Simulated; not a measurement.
# Sc3Ag3In3F12Ga2K2, r2SCAN: a self-consistent calculation at fixed positions

Program: an electronic-structure code (development build), plane waves with its own PAW datasets. The cell is a stack of two films. It was generated, and needn't be a real material.

## Input

Lengths are in Å, energies in eV and positions fractional. Keys for the starting density, mixing and convergence are left out.

```yaml
crystal:
  lattice:
    - [7.1654, 0.088806, -0.195125]
    - [-0.056724, -4.616861, 0.047076]
    - [-0.357241, -0.134934, 13.50579]
  atoms:
    - { symbol: Sc, position: [0.547376, 0.141971, 0.237201] }
    - { symbol: Sc, position: [0.204672, 0.134628, 0.052236] }
    - { symbol: Sc, position: [0.046241, 0.136086, 0.294065] }
    - { symbol: Ag, position: [0.379563, 0.632219, 0.380377] }
    - { symbol: Ag, position: [0.514697, 0.637643, 0.054483] }
    - { symbol: Ag, position: [0.882268, 0.645728, 0.161486] }
    - { symbol: In, position: [0.76023, 0.63374, 0.340047] }
    - { symbol: In, position: [0.262961, 0.631935, 0.191347] }
    - { symbol: In, position: [0.767641, 0.134766, 0.054772] }
    - { symbol: F, position: [0.730488, 0.564866, 0.546833] }
    - { symbol: F, position: [0.230919, 0.418983, 0.806278] }
    - { symbol: F, position: [0.556754, 0.17756, 0.636014] }
    - { symbol: F, position: [0.054536, 0.05408, 0.888302] }
    - { symbol: F, position: [0.392507, 0.565802, 0.546776] }
    - { symbol: F, position: [0.886463, 0.415595, 0.80372] }
    - { symbol: F, position: [0.057608, 0.352015, 0.618334] }
    - { symbol: F, position: [0.560119, 0.199819, 0.874458] }
    - { symbol: F, position: [0.881672, 0.953074, 0.702678] }
    - { symbol: F, position: [0.381086, 0.817072, 0.958121] }
    - { symbol: F, position: [0.224136, 0.95662, 0.70376] }
    - { symbol: F, position: [0.715567, 0.812655, 0.962828] }
    - { symbol: Ga, position: [0.559923, 0.322321, 0.499698] }
    - { symbol: Ga, position: [0.056551, 0.185615, 0.756846] }
    - { symbol: K, position: [0.057508, 0.814373, 0.496293] }
    - { symbol: K, position: [0.551734, 0.695968, 0.751001] }
kpoints:
  mp_grid: { grid: [3, 4, 2], shift: [0.5, 0.0, 0.0] }
magnetization:
  spin_polarized: false
scf:
  occupations: { method: fermi_dirac }
  lower_state_search: "off"
hamiltonian:
  pseudopotentials: { kind: paw }
  xc: r2scan
basis:
  ecutwfc: 500
```

## Result

- Free energy: -66450.5719 eV per cell, -2658.0229 eV per atom (its zero depends on the PAW datasets)
- Energy extrapolated to zero smearing: -66450.2919 eV per cell
- Valence electrons: 257
- k-points at the start of the run: 14
- Spin: not polarised

Electrons near each atom are the smooth valence density's integral over a sphere (radii in Å: Sc 1.40, Ag 1.40, In 1.40, F 0.96, Ga 1.40, K 1.40). The spheres may overlap, only waves up to 11 Å⁻¹ are summed, and the values aren't ionic charges.

| Atom | Electrons |
|---|---|
| Sc 1 | 9.34 |
| Sc 2 | 9.16 |
| Sc 3 | 9.29 |
| Ag 4 | 18.16 |
| Ag 5 | 18.68 |
| Ag 6 | 18.18 |
| In 7 | 11.55 |
| In 8 | 11.71 |
| In 9 | 11.53 |
| F 10 | 6.76 |
| F 11 | 6.73 |
| F 12 | 6.66 |
| F 13 | 6.71 |
| F 14 | 6.74 |
| F 15 | 6.69 |
| F 16 | 6.67 |
| F 17 | 6.54 |
| F 18 | 6.71 |
| F 19 | 6.79 |
| F 20 | 6.69 |
| F 21 | 6.74 |
| Ga 22 | 13.04 |
| Ga 23 | 14.31 |
| K 24 | 7.86 |
| K 25 | 7.83 |

Long-wave Fourier components of the smooth valence density, as its integral over the cell times exp(-iG·r), in electrons:

| h k l | d, Å | Re | Im |
|---|---|---|---|
| 0 0 1 | 13.489 | 11.9 | -10.7 |
| 1 0 0 | 7.156 | -14.0 | 4.05 |
| 0 0 2 | 6.745 | -6.30 | -14.7 |
| 1 0 -1 | 6.466 | -3.06 | -6.48 |
| 1 0 1 | 6.187 | 9.89 | 20.2 |
| 1 0 -2 | 5.044 | -48.5 | 15.6 |
| 1 0 2 | 4.783 | -28.5 | 3.07 |
| 0 1 0 | 4.615 | -20.0 | 12.8 |
| 0 0 3 | 4.496 | -0.67 | -20.5 |
| 0 1 1 | 4.393 | 55.8 | 26.5 |
| 0 1 -1 | 4.341 | -11.4 | -17.4 |
| 1 -1 0 | 3.921 | 26.6 | 13.6 |
| 1 0 -3 | 3.902 | -8.90 | 0.81 |
| 0 1 2 | 3.843 | -7.12 | 14.8 |

This state isn't known to be the ground state.
